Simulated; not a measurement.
# NaBr, a composed functional: a self-consistent calculation at fixed positions

Program: an electronic-structure code (development build), plane waves with its own PAW datasets. The cell matches entry 9007464 of the Crystallography Open Database, at 0.987 times its volume per atom.

## Input

Lengths are in Å, energies in eV and positions fractional. Keys for the starting density, mixing and convergence are left out.

```yaml
crystal:
  lattice:
    - [0.0, 2.97391171, 2.97391171]
    - [2.97391171, 0.0, 2.97391171]
    - [2.97391171, 2.97391171, 0.0]
  atoms:
    - { symbol: Na, position: [0.0, 0.0, 0.0] }
    - { symbol: Br, position: [0.5, 0.5, 0.5] }
kpoints:
  mp_grid: { grid: [5, 5, 5], shift: [0.0, 0.0, 0.0] }
magnetization:
  spin_polarized: false
scf:
  occupations: { method: cold, width: 0.0929 }
  lower_state_search: "off"
hamiltonian:
  pseudopotentials: { kind: paw }
  xc: { exchange: { rpw86: 0.3, rpbe: 0.7 }, correlation: lda }
basis:
  ecutwfc: 420
```

## Result

- Free energy: -4343.6452 eV per cell, -2171.8226 eV per atom (its zero depends on the PAW datasets)
- Energy extrapolated to zero smearing: -4343.6452 eV per cell
- Valence electrons: 16
- k-points at the start of the run: 10
- Spin: not polarised

Electrons near each atom are the smooth valence density's integral over a sphere (radii in Å: Na 1.40, Br 1.40). The spheres may overlap, only waves up to 11 Å⁻¹ are summed, and the values aren't ionic charges.

| Atom | Electrons |
|---|---|
| Na 1 | 8.22 |
| Br 2 | 6.18 |

Long-wave Fourier components of the smooth valence density, as its integral over the cell times exp(-iG·r), in electrons:

| h k l | d, Å | Re | Im |
|---|---|---|---|
| 0 0 1 | 3.434 | 3.32 | 0.00 |
| 0 1 0 | 3.434 | 3.32 | 0.00 |
| 1 0 0 | 3.434 | 3.32 | 0.00 |
| 1 1 1 | 3.434 | 3.32 | 0.00 |
| 0 1 1 | 2.974 | 9.51 | 0.00 |
| 1 0 1 | 2.974 | 9.51 | 0.00 |
| 1 1 0 | 2.974 | 9.51 | 0.00 |
| 0 1 -1 | 2.103 | 6.51 | 0.00 |
| 1 0 -1 | 2.103 | 6.51 | 0.00 |
| 1 1 2 | 2.103 | 6.51 | 0.00 |
| 1 2 1 | 2.103 | 6.51 | 0.00 |
| 1 -1 0 | 2.103 | 6.51 | 0.00 |
| 2 1 1 | 2.103 | 6.51 | 0.00 |
| 0 1 2 | 1.793 | 4.57 | 0.00 |

This state isn't known to be the ground state.
